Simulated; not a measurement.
# BaO, BLYP: a self-consistent calculation at fixed positions

Program: an electronic-structure code (development build), plane waves with its own PAW datasets. The cell matches entry 9008599 of the Crystallography Open Database, at 0.972 times its volume per atom.

## Input

Lengths are in Å, energies in eV and positions fractional. Keys for the starting density, mixing and convergence are left out.

```yaml
crystal:
  lattice:
    - [0.0, 2.735854, 2.735854]
    - [2.735854, 0.0, 2.735854]
    - [2.735854, 2.735854, 0.0]
  atoms:
    - { symbol: Ba, position: [0.0, 0.0, 0.0] }
    - { symbol: O, position: [0.5, 0.5, 0.5] }
kpoints:
  mp_grid: { grid: [6, 6, 6], shift: [0.0, 0.0, 0.0] }
magnetization:
  spin_polarized: false
scf:
  occupations: { method: fermi_dirac }
  lower_state_search: "off"
hamiltonian:
  pseudopotentials: { kind: paw }
  xc: blyp
basis:
  ecutwfc: 420
```

## Result

- Free energy: -6540.4071 eV per cell, -3270.2035 eV per atom (its zero depends on the PAW datasets)
- Energy extrapolated to zero smearing: -6540.4071 eV per cell
- Valence electrons: 16
- k-points at the start of the run: 16
- Spin: not polarised

Electrons near each atom are the smooth valence density's integral over a sphere (radii in Å: Ba 1.40, O 0.95). The spheres may overlap, only waves up to 11 Å⁻¹ are summed, and the values aren't ionic charges.

| Atom | Electrons |
|---|---|
| Ba 1 | 7.45 |
| O 2 | 5.62 |

Long-wave Fourier components of the smooth valence density, as its integral over the cell times exp(-iG·r), in electrons:

| h k l | d, Å | Re | Im |
|---|---|---|---|
| 0 0 1 | 3.159 | -0.98 | 0.00 |
| 0 1 0 | 3.159 | -0.98 | 0.00 |
| 1 0 0 | 3.159 | -0.98 | 0.00 |
| 1 1 1 | 3.159 | -0.98 | 0.00 |
| 0 1 1 | 2.736 | 7.26 | 0.00 |
| 1 0 1 | 2.736 | 7.26 | 0.00 |
| 1 1 0 | 2.736 | 7.26 | 0.00 |
| 0 1 -1 | 1.935 | 3.60 | 0.00 |
| 1 0 -1 | 1.935 | 3.60 | 0.00 |
| 1 1 2 | 1.935 | 3.60 | 0.00 |
| 1 2 1 | 1.935 | 3.60 | 0.00 |
| 1 -1 0 | 1.935 | 3.60 | 0.00 |
| 2 1 1 | 1.935 | 3.60 | 0.00 |
| 0 1 2 | 1.650 | -2.03 | 0.00 |

This state isn't known to be the ground state.
